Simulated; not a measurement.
# P4I2La4, PBE: a self-consistent calculation at fixed positions

Program: an electronic-structure code (development build), plane waves with its own PAW datasets. The cell is a known structure type with other elements put in, then strained and with its atoms displaced. It was generated, and needn't be a real material.

## Input

Lengths are in Å, energies in eV and positions fractional. Keys for the starting density, mixing and convergence are left out.

```yaml
crystal:
  lattice:
    - [4.551962, 0.063827, -0.058822]
    - [-2.220705, 3.865949, 0.01927]
    - [-0.236872, -0.047153, 18.498937]
  atoms:
    - { symbol: P, position: [0.655598, 0.333243, 0.991826] }
    - { symbol: P, position: [0.24034, 0.607122, 0.510101] }
    - { symbol: P, position: [0.74727, 0.432457, 0.493366] }
    - { symbol: P, position: [0.348523, 0.658884, 0.992897] }
    - { symbol: I, position: [0.307005, 0.636741, 0.24859] }
    - { symbol: I, position: [0.628757, 0.256053, 0.7513] }
    - { symbol: La, position: [0.032993, 0.040592, 0.12258] }
    - { symbol: La, position: [0.936667, 0.965247, 0.621035] }
    - { symbol: La, position: [0.976846, 0.972951, 0.385214] }
    - { symbol: La, position: [0.941291, 0.950272, 0.876514] }
kpoints:
  mp_grid: { grid: [5, 5, 1], shift: [0.0, 0.0, 0.5] }
magnetization:
  spin_polarized: false
scf:
  occupations: { method: fermi_dirac }
  lower_state_search: "off"
hamiltonian:
  pseudopotentials: { kind: paw }
  xc: pbe
basis:
  ecutwfc: 420
```

## Result

- Free energy: -43056.3803 eV per cell, -4305.6380 eV per atom (its zero depends on the PAW datasets)
- Energy extrapolated to zero smearing: -43056.2129 eV per cell
- Valence electrons: 98
- k-points at the start of the run: 13
- Spin: not polarised

Electrons near each atom are the smooth valence density's integral over a sphere (radii in Å: P 1.39, I 1.40, La 1.40). The spheres may overlap, only waves up to 11 Å⁻¹ are summed, and the values aren't ionic charges.

| Atom | Electrons |
|---|---|
| P 1 | 4.27 |
| P 2 | 4.67 |
| P 3 | 4.73 |
| P 4 | 4.27 |
| I 5 | 15.10 |
| I 6 | 15.11 |
| La 7 | 8.11 |
| La 8 | 8.14 |
| La 9 | 8.15 |
| La 10 | 8.14 |

Long-wave Fourier components of the smooth valence density, as its integral over the cell times exp(-iG·r), in electrons:

| h k l | d, Å | Re | Im |
|---|---|---|---|
| 0 0 1 | 18.494 | -0.18 | 0.93 |
| 0 0 2 | 9.247 | -11.5 | 0.58 |
| 0 0 3 | 6.165 | -2.03 | 0.74 |
| 0 0 4 | 4.623 | 12.7 | 1.96 |
| 1 0 0 | 3.978 | 6.33 | 1.47 |
| 1 0 -1 | 3.909 | 19.7 | 2.92 |
| 0 1 0 | 3.897 | 6.02 | 0.09 |
| 1 -1 0 | 3.882 | 3.05 | 3.02 |
| 1 0 1 | 3.869 | -26.7 | -6.08 |
| 0 1 -1 | 3.817 | -17.3 | -9.46 |
| 1 -1 -1 | 3.814 | -17.7 | 3.06 |
| 0 1 1 | 3.809 | 19.9 | 5.32 |
| 1 -1 1 | 3.784 | 18.4 | -2.26 |
| 0 0 5 | 3.699 | 1.99 | 0.47 |

This state isn't known to be the ground state.
